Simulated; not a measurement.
# Ti5Se8Tl, r2SCAN +U: a self-consistent calculation at fixed positions

Program: an electronic-structure code (development build), plane waves with its own PAW datasets. The cell is strained, with displaced atoms. It was generated, and needn't be a real material.

## Input

Lengths are in Å, energies in eV and positions fractional. Keys for the starting density, mixing and convergence are left out.

```yaml
crystal:
  lattice:
    - [0.00905, 3.629426, -0.001286]
    - [9.369887, -1.791007, -0.062529]
    - [2.279671, 0.008784, -8.930552]
  atoms:
    - { symbol: Ti, position: [0.194659, 0.30533, 0.513221] }
    - { symbol: Ti, position: [0.836016, 0.680646, 0.488033] }
    - { symbol: Ti, position: [0.827175, 0.590309, 0.817575] }
    - { symbol: Ti, position: [0.181507, 0.412735, 0.168701] }
    - { symbol: Se, position: [0.64798, 0.325081, 0.984319] }
    - { symbol: Se, position: [0.236997, 0.69818, 0.0092] }
    - { symbol: Se, position: [0.961152, 0.848431, 0.670271] }
    - { symbol: Se, position: [0.097272, 0.180772, 0.329145] }
    - { symbol: Ti, position: [0.442629, 0.998934, 0.49927] }
    - { symbol: Se, position: [0.262974, 0.511858, 0.648302] }
    - { symbol: Se, position: [0.751275, 0.48555, 0.332867] }
    - { symbol: Se, position: [0.605763, 0.190391, 0.668322] }
    - { symbol: Se, position: [0.433327, 0.831195, 0.308213] }
    - { symbol: Tl, position: [0.007594, 0.013713, 0.011705] }
kpoints:
  mp_grid: { grid: [5, 2, 2], shift: [0.5, 0.5, 0.0] }
magnetization:
  spin_polarized: false
scf:
  occupations: { method: cold, width: 0.1325 }
  lower_state_search: "off"
hamiltonian:
  pseudopotentials: { kind: paw }
  xc: r2scan
  hubbard:
    projectors: all-electron-ortho-atomic
    sites: [{ species: Ti, l: d, u_eff: 5.16 }]
basis:
  ecutwfc: 500
```

## Result

- Free energy: -67797.7697 eV per cell, -4842.6978 eV per atom (its zero depends on the PAW datasets)
- Energy extrapolated to zero smearing: -67797.7649 eV per cell
- Valence electrons: 201
- k-points at the start of the run: 10
- Spin: not polarised

Electrons near each atom are the smooth valence density's integral over a sphere (radii in Å: Ti 1.40, Se 1.40, Tl 1.40). The spheres may overlap, only waves up to 11 Å⁻¹ are summed, and the values aren't ionic charges.

| Atom | Electrons |
|---|---|
| Ti 1 | 11.14 |
| Ti 2 | 10.84 |
| Ti 3 | 10.76 |
| Ti 4 | 10.85 |
| Se 5 | 15.12 |
| Se 6 | 15.02 |
| Se 7 | 15.38 |
| Se 8 | 15.51 |
| Ti 9 | 10.84 |
| Se 10 | 15.37 |
| Se 11 | 15.32 |
| Se 12 | 15.30 |
| Se 13 | 15.17 |
| Tl 14 | 11.12 |

Eigenvalues of the Hubbard occupation matrices (for one spin):

- Ti 1 3d: 0.11 0.13 0.32 0.34 0.42
- Ti 2 3d: 0.07 0.08 0.24 0.28 0.63
- Ti 3 3d: 0.07 0.09 0.23 0.32 0.54
- Ti 4 3d: 0.08 0.08 0.24 0.31 0.56
- Ti 9 3d: 0.07 0.08 0.17 0.23 0.79

Long-wave Fourier components of the smooth valence density, as the integral over the cell of the density times exp(-iG·r), in electrons:

| h k l | d, Å | Re | Im |
|---|---|---|---|
| 0 1 0 | 9.067 | -18.2 | -2.75 |
| 0 0 1 | 8.915 | -25.1 | -1.79 |
| 0 1 1 | 7.359 | -14.0 | 2.06 |
| 0 1 -1 | 5.677 | -0.73 | 2.94 |
| 0 2 0 | 4.534 | -8.41 | 5.15 |
| 0 2 1 | 4.533 | 11.7 | 1.65 |
| 0 1 2 | 4.475 | 2.63 | -3.63 |
| 0 0 2 | 4.457 | 10.3 | -5.09 |
| 0 2 -1 | 3.681 | -15.9 | 1.86 |
| 0 2 2 | 3.680 | 0.44 | -6.96 |
| 0 1 -2 | 3.650 | 8.63 | -0.61 |
| 1 0 0 | 3.562 | 8.57 | -7.89 |
| 1 -1 0 | 3.556 | -5.74 | -12.8 |
| 1 0 1 | 3.367 | -8.32 | 3.06 |

This state isn't known to be the ground state.
